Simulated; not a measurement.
# Cu4S8Y4, PBE: a self-consistent calculation at fixed positions

Program: an electronic-structure code (development build), plane waves with its own PAW datasets. The cell is a slab in vacuum. It was generated, and needn't be a real material.

## Input

Lengths are in Å, energies in eV and positions fractional. Keys for the starting density, mixing and convergence are left out.

```yaml
crystal:
  lattice:
    - [13.582928, 0.0, 0.0]
    - [-0.28269, -6.457185, 0.0]
    - [0.0, 0.0, 13.685698]
  atoms:
    - { symbol: Cu, position: [0.443191, 0.387202, 0.084554] }
    - { symbol: Cu, position: [0.039532, 0.901324, 0.216269] }
    - { symbol: Cu, position: [0.942627, 0.108225, 0.073953] }
    - { symbol: Cu, position: [0.546823, 0.617808, 0.209768] }
    - { symbol: S, position: [0.447375, 0.770697, 0.082168] }
    - { symbol: S, position: [0.027828, 0.273725, 0.222798] }
    - { symbol: S, position: [0.957907, 0.75006, 0.073037] }
    - { symbol: S, position: [0.520453, 0.270475, 0.216233] }
    - { symbol: "Y", position: [0.13316, 0.502838, 0.073732] }
    - { symbol: "Y", position: [0.353615, 0.007045, 0.222778] }
    - { symbol: "Y", position: [0.625939, 0.015815, 0.066543] }
    - { symbol: "Y", position: [0.854779, 0.531038, 0.219275] }
    - { symbol: S, position: [0.294612, 0.228728, 0.07307] }
    - { symbol: S, position: [0.195681, 0.757196, 0.216161] }
    - { symbol: S, position: [0.794418, 0.268428, 0.076614] }
    - { symbol: S, position: [0.694176, 0.807816, 0.222812] }
kpoints:
  mp_grid: { grid: [2, 3, 1], shift: [0.0, 0.5, 0.0] }
magnetization:
  spin_polarized: false
scf:
  occupations: { method: fermi_dirac }
  lower_state_search: "off"
hamiltonian:
  pseudopotentials: { kind: paw }
  xc: pbe
basis:
  ecutwfc: 420
```

## Result

- Free energy: -49123.9921 eV per cell, -3070.2495 eV per atom (its zero depends on the PAW datasets)
- Energy extrapolated to zero smearing: -49123.9837 eV per cell
- Valence electrons: 168
- k-points at the start of the run: 4
- Spin: not polarised

Electrons near each atom are the smooth valence density's integral over a sphere (radii in Å: Cu 1.40, S 1.32, Y 1.40). The spheres may overlap, only waves up to 11 Å⁻¹ are summed, and the values aren't ionic charges.

| Atom | Electrons |
|---|---|
| Cu 1 | 18.63 |
| Cu 2 | 18.38 |
| Cu 3 | 18.41 |
| Cu 4 | 18.55 |
| S 5 | 5.29 |
| S 6 | 5.25 |
| S 7 | 5.31 |
| S 8 | 5.39 |
| Y 9 | 8.68 |
| Y 10 | 8.80 |
| Y 11 | 8.69 |
| Y 12 | 8.69 |
| S 13 | 5.34 |
| S 14 | 5.36 |
| S 15 | 5.33 |
| S 16 | 5.29 |

Long-wave Fourier components of the smooth valence density, as its integral over the cell times exp(-iG·r), in electrons:

| h k l | d, Å | Re | Im |
|---|---|---|---|
| 0 0 1 | 13.686 | 89.3 | -117 |
| 1 0 0 | 13.570 | -0.07 | -0.15 |
| 1 0 1 | 9.636 | -0.84 | 0.83 |
| 1 0 -1 | 9.636 | 0.11 | -0.68 |
| 0 0 2 | 6.843 | -25.6 | -92.0 |
| 2 0 0 | 6.785 | 53.5 | 6.16 |
| 0 1 0 | 6.457 | 3.24 | -0.09 |
| 1 0 2 | 6.110 | 0.27 | 3.05 |
| 1 0 -2 | 6.110 | 1.54 | -2.00 |
| 2 0 1 | 6.079 | 26.1 | -26.6 |
| 2 0 -1 | 6.079 | 30.8 | 51.3 |
| 1 -1 0 | 5.932 | 29.7 | 0.17 |
| 0 1 1 | 5.840 | 12.8 | -16.7 |
| 0 1 -1 | 5.840 | -10.4 | -13.5 |

This state isn't known to be the ground state.
